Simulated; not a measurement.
# FePd, LDA with spin-orbit coupling: a self-consistent calculation at fixed positions

Program: an electronic-structure code (development build), plane waves with its own PAW datasets. The cell is a known structure type with other elements put in, at an estimated volume. It was generated, and needn't be a real material.

## Input

Lengths are in Å, energies in eV and positions fractional. Keys for the starting density, mixing and convergence are left out.

```yaml
crystal:
  lattice:
    - [2.670006, 0.0, 0.0]
    - [0.0, 2.670006, 0.0]
    - [0.0, 0.0, 3.646933]
  atoms:
    - { symbol: Fe, position: [0.0, 0.0, 0.0] }
    - { symbol: Pd, position: [0.5, 0.5, 0.5] }
kpoints:
  mp_grid: { grid: [7, 7, 5], shift: [0.0, 0.0, 0.5] }
magnetization:
  noncollinear: true
  spin_orbit: true
scf:
  occupations: { method: fermi_dirac }
hamiltonian:
  pseudopotentials: { kind: paw_fr }
  xc: lda
basis:
  ecutwfc: 420
```

## Result

- Free energy: -11266.1268 eV per cell, -5633.0634 eV per atom (its zero depends on the PAW datasets)
- Energy extrapolated to zero smearing: -11266.0517 eV per cell
- Valence electrons: 34
- k-points at the start of the run: 30
- Spin: spinor wavefunctions, with every site's spin moment under 0.01 μB

Electrons near each atom are the smooth valence density's integral over a sphere (radii in Å: Fe 1.40, Pd 1.40). The spheres may overlap, only waves up to 11 Å⁻¹ are summed, and the values aren't ionic charges.

| Atom | Electrons |
|---|---|
| Fe 1 | 15.80 |
| Pd 2 | 17.54 |

Long-wave Fourier components of the smooth valence density, as its integral over the cell times exp(-iG·r), in electrons:

| h k l | d, Å | Re | Im |
|---|---|---|---|
| 0 0 1 | 3.647 | -0.64 | 0.00 |
| 0 1 0 | 2.670 | 0.15 | 0.00 |
| 1 0 0 | 2.670 | 0.15 | 0.00 |
| 0 1 1 | 2.154 | 17.1 | 0.00 |
| 0 1 -1 | 2.154 | 17.1 | 0.00 |
| 1 0 1 | 2.154 | 17.1 | 0.00 |
| 1 0 -1 | 2.154 | 17.1 | 0.00 |
| 1 1 0 | 1.888 | 14.6 | 0.00 |
| 1 -1 0 | 1.888 | 14.6 | 0.00 |
| 0 0 2 | 1.823 | 13.9 | 0.00 |
| 1 1 1 | 1.677 | 1.50 | 0.00 |
| 1 1 -1 | 1.677 | 1.50 | 0.00 |
| 1 -1 1 | 1.677 | 1.50 | 0.00 |
| 1 -1 -1 | 1.677 | 1.50 | 0.00 |

A later search on this cell and these settings reached a lower state, so the state above isn't the ground state.
